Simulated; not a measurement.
# Pt5RhEu2P2, a composed functional +U: a self-consistent calculation at fixed positions

Program: an electronic-structure code (development build), plane waves with its own PAW datasets. The cell is a crystal's, with a point defect. It was generated, and needn't be a real material.

## Input

Lengths are in Å, energies in eV and positions fractional. Keys for the starting density, mixing and convergence are left out.

```yaml
crystal:
  lattice:
    - [5.377615, 0.047442, 0.080151]
    - [0.047442, 5.498363, 0.024558]
    - [0.075635, 0.023174, 5.355736]
  atoms:
    - { symbol: Pt, position: [0.999675, 0.501315, 0.150134] }
    - { symbol: Pt, position: [0.491903, 0.99265, 0.861589] }
    - { symbol: Pt, position: [0.251474, 0.245797, 0.497689] }
    - { symbol: Rh, position: [0.255881, 0.756461, 0.498116] }
    - { symbol: Pt, position: [0.754246, 0.733987, 0.481009] }
    - { symbol: Pt, position: [0.757028, 0.242164, 0.500546] }
    - { symbol: Eu, position: [0.992139, 0.005885, 0.005124] }
    - { symbol: Eu, position: [0.482859, 0.505784, 0.994634] }
    - { symbol: P, position: [0.003566, 0.503728, 0.741735] }
    - { symbol: P, position: [0.502473, 0.007772, 0.293408] }
kpoints:
  mp_grid: { grid: [4, 4, 4], shift: [0.5, 0.0, 0.0] }
magnetization:
  spin_polarized: false
scf:
  occupations: { method: fermi_dirac }
hamiltonian:
  pseudopotentials: { kind: paw }
  xc: { exchange: r2scan, correlation: pbesol }
  hubbard:
    projectors: all-electron-ortho-atomic
    sites:
      - { species: Eu, l: f, u_eff: 5.48 }
      - { species: Rh, l: d, u_eff: 3.71 }
basis:
  ecutwfc: 500
```

## Result

- Free energy: -88271.5314 eV per cell, -8827.1531 eV per atom (its zero depends on the PAW datasets)
- Energy extrapolated to zero smearing: -88271.4531 eV per cell
- Valence electrons: 151
- k-points at the start of the run: 32
- Spin: not polarised

Electrons near each atom are the smooth valence density's integral over a sphere (radii in Å: Pt 1.40, Rh 1.40, Eu 1.40, P 1.39). The spheres may overlap, only waves up to 11 Å⁻¹ are summed, and the values aren't ionic charges.

| Atom | Electrons |
|---|---|
| Pt 1 | 17.62 |
| Pt 2 | 17.44 |
| Pt 3 | 17.55 |
| Rh 4 | 16.86 |
| Pt 5 | 17.49 |
| Pt 6 | 17.47 |
| Eu 7 | 14.77 |
| Eu 8 | 14.78 |
| P 9 | 5.72 |
| P 10 | 6.15 |

Eigenvalues of the Hubbard occupation matrices (for one spin):

- Rh 4 4d: 0.78 0.79 0.88 0.93 0.94
- Eu 7 4f: 0.01 0.01 0.02 0.02 1.00 1.00 1.00
- Eu 8 4f: 0.01 0.01 0.02 0.02 1.00 1.00 1.00

Long-wave Fourier components of the smooth valence density, as its integral over the cell times exp(-iG·r), in electrons:

| h k l | d, Å | Re | Im |
|---|---|---|---|
| 0 1 0 | 5.498 | 0.21 | 0.10 |
| 1 0 0 | 5.375 | 0.47 | -1.03 |
| 0 0 1 | 5.354 | -15.2 | -2.70 |
| 1 1 0 | 3.877 | -8.84 | -2.06 |
| 0 1 1 | 3.852 | 0.92 | 15.7 |
| 1 0 1 | 3.849 | 1.44 | -17.5 |
| 0 1 -1 | 3.820 | -1.01 | -13.8 |
| 1 -1 0 | 3.811 | -8.37 | 1.42 |
| 1 0 -1 | 3.740 | -2.27 | 14.7 |
| 1 1 1 | 3.181 | 7.04 | 3.91 |
| 1 -1 1 | 3.126 | 5.67 | 2.06 |
| 1 1 -1 | 3.101 | 5.23 | 0.04 |
| 1 -1 -1 | 3.083 | 6.19 | 3.94 |
| 0 2 0 | 2.749 | 0.46 | -3.45 |

This state isn't known to be the ground state.
